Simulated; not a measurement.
# RbO8AuSe2, a composed functional: a self-consistent calculation at fixed positions

Program: an electronic-structure code (development build), plane waves with its own PAW datasets. The cell is a known structure type with other elements put in, at an estimated volume, with no exact symmetry. It was generated, and needn't be a real material.

## Input

Lengths are in Å, energies in eV and positions fractional. Keys for the starting density, mixing and convergence are left out.

```yaml
crystal:
  lattice:
    - [-0.00110871, 5.2821912, -0.00900925]
    - [5.41896685, -2.64223996, 0.01366401]
    - [3.29694032, 0.01071047, -6.68305823]
  atoms:
    - { symbol: Rb, position: [0.495086, 0.996159, 0.501151] }
    - { symbol: O, position: [0.680575, 0.349853, 0.075124] }
    - { symbol: O, position: [0.321014, 0.650618, 0.923368] }
    - { symbol: Au, position: [0.001994, 0.998074, 0.000364] }
    - { symbol: O, position: [0.365457, 0.22617, 0.789349] }
    - { symbol: O, position: [0.133674, 0.765697, 0.213886] }
    - { symbol: O, position: [0.630219, 0.76296, 0.210191] }
    - { symbol: O, position: [0.870895, 0.245841, 0.790919] }
    - { symbol: Se, position: [0.700627, 0.398428, 0.835768] }
    - { symbol: Se, position: [0.30099, 0.607081, 0.156146] }
    - { symbol: O, position: [0.851037, 0.705296, 0.673472] }
    - { symbol: O, position: [0.145339, 0.292327, 0.328359] }
kpoints:
  mp_grid: { grid: [4, 4, 3], shift: [0.5, 0.5, 0.5] }
magnetization:
  spin_polarized: false
scf:
  occupations: { method: fermi_dirac }
  lower_state_search: "off"
hamiltonian:
  pseudopotentials: { kind: paw }
  xc: { exchange: { rpbe: 0.8, pbe: 0.2 }, correlation: lda }
basis:
  ecutwfc: 420
```

## Result

- Free energy: -32194.5789 eV per cell, -2682.8816 eV per atom (its zero depends on the PAW datasets)
- Energy extrapolated to zero smearing: -32194.5783 eV per cell
- Valence electrons: 108
- k-points at the start of the run: 24
- Spin: not polarised

Electrons near each atom are the smooth valence density's integral over a sphere (radii in Å: Rb 1.40, O 0.95, Au 1.40, Se 1.40). The spheres may overlap, only waves up to 11 Å⁻¹ are summed, and the values aren't ionic charges.

| Atom | Electrons |
|---|---|
| Rb 1 | 7.46 |
| O 2 | 5.73 |
| O 3 | 5.77 |
| Au 4 | 18.00 |
| O 5 | 5.76 |
| O 6 | 5.76 |
| O 7 | 5.76 |
| O 8 | 5.83 |
| Se 9 | 18.09 |
| Se 10 | 17.83 |
| O 11 | 5.87 |
| O 12 | 5.78 |

Long-wave Fourier components of the smooth valence density, as its integral over the cell times exp(-iG·r), in electrons:

| h k l | d, Å | Re | Im |
|---|---|---|---|
| 0 0 1 | 6.689 | 35.0 | 0.43 |
| 0 1 1 | 5.162 | 15.1 | -0.15 |
| 0 1 0 | 4.863 | -6.46 | 0.66 |
| 1 -1 0 | 4.646 | 1.20 | -0.78 |
| 1 0 0 | 4.638 | 2.78 | -0.43 |
| 1 0 1 | 4.261 | -13.8 | -0.33 |
| 1 -1 -1 | 4.251 | -15.0 | 0.30 |
| 0 1 2 | 3.593 | 45.8 | 0.59 |
| 1 -1 1 | 3.491 | 28.2 | -0.10 |
| 1 0 -1 | 3.480 | 28.7 | -0.34 |
| 0 0 2 | 3.344 | -8.74 | -0.28 |
| 0 1 -1 | 3.301 | -22.8 | 0.94 |
| 1 0 2 | 3.037 | -0.56 | -0.44 |
| 1 -1 -2 | 3.029 | -0.69 | 0.88 |

This state isn't known to be the ground state.
